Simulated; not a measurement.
# C4Rb4Pd2, a composed functional: a self-consistent calculation at fixed positions

Program: an electronic-structure code (development build), plane waves with its own PAW datasets. The cell is strained, with displaced atoms. It was generated, and needn't be a real material.

## Input

Lengths are in Å, energies in eV and positions fractional. Keys for the starting density, mixing and convergence are left out.

```yaml
crystal:
  lattice:
    - [2.677512, 4.613896, -0.207049]
    - [-2.590859, 4.563867, -0.014568]
    - [-0.379983, -0.252591, 10.77738]
  atoms:
    - { symbol: C, position: [0.994451, 0.995418, 0.190421] }
    - { symbol: C, position: [0.998874, 0.99975, 0.6898] }
    - { symbol: C, position: [0.002705, 0.000512, 0.311498] }
    - { symbol: C, position: [0.007162, 0.994122, 0.809156] }
    - { symbol: Rb, position: [0.327276, 0.336123, 0.134199] }
    - { symbol: Rb, position: [0.325895, 0.341271, 0.640256] }
    - { symbol: Rb, position: [0.668691, 0.663041, 0.36416] }
    - { symbol: Rb, position: [0.663897, 0.669654, 0.861975] }
    - { symbol: Pd, position: [0.999869, 0.993069, 0.005747] }
    - { symbol: Pd, position: [0.997354, 0.002503, 0.499299] }
kpoints:
  mp_grid: { grid: [4, 4, 2], shift: [0.5, 0.5, 0.5] }
magnetization:
  spin_polarized: false
scf:
  occupations: { method: fermi_dirac }
  lower_state_search: "off"
hamiltonian:
  pseudopotentials: { kind: paw }
  xc: { exchange: r2scan, correlation: pbesol }
basis:
  ecutwfc: 500
```

## Result

- Free energy: -28136.8711 eV per cell, -2813.6871 eV per atom (its zero depends on the PAW datasets)
- Energy extrapolated to zero smearing: -28136.8710 eV per cell
- Valence electrons: 88
- k-points at the start of the run: 16
- Spin: not polarised

Electrons near each atom are the smooth valence density's integral over a sphere (radii in Å: C 1.06, Rb 1.40, Pd 1.40). The spheres may overlap, only waves up to 11 Å⁻¹ are summed, and the values aren't ionic charges.

| Atom | Electrons |
|---|---|
| C 1 | 4.20 |
| C 2 | 4.21 |
| C 3 | 4.18 |
| C 4 | 4.18 |
| Rb 5 | 7.49 |
| Rb 6 | 7.49 |
| Rb 7 | 7.49 |
| Rb 8 | 7.49 |
| Pd 9 | 17.51 |
| Pd 10 | 17.53 |

Long-wave Fourier components of the smooth valence density, as its integral over the cell times exp(-iG·r), in electrons:

| h k l | d, Å | Re | Im |
|---|---|---|---|
| 0 0 1 | 10.747 | 0.07 | -0.42 |
| 0 0 2 | 5.374 | 17.2 | -0.95 |
| 1 0 0 | 4.594 | 31.1 | -0.07 |
| 1 1 0 | 4.585 | 30.6 | 0.74 |
| 0 1 0 | 4.529 | 30.2 | 0.82 |
| 1 0 -1 | 4.361 | -0.58 | 0.27 |
| 1 1 -1 | 4.290 | -0.24 | 1.49 |
| 0 1 1 | 4.232 | 0.00 | 0.13 |
| 1 1 1 | 4.148 | -0.25 | 0.28 |
| 0 1 -1 | 4.118 | 0.21 | 1.36 |
| 1 0 1 | 4.099 | 0.10 | -1.18 |
| 1 0 -2 | 3.649 | 37.7 | 1.57 |
| 0 0 3 | 3.583 | 0.18 | -2.39 |
| 1 1 -2 | 3.571 | 2.16 | 1.18 |

This state isn't known to be the ground state.
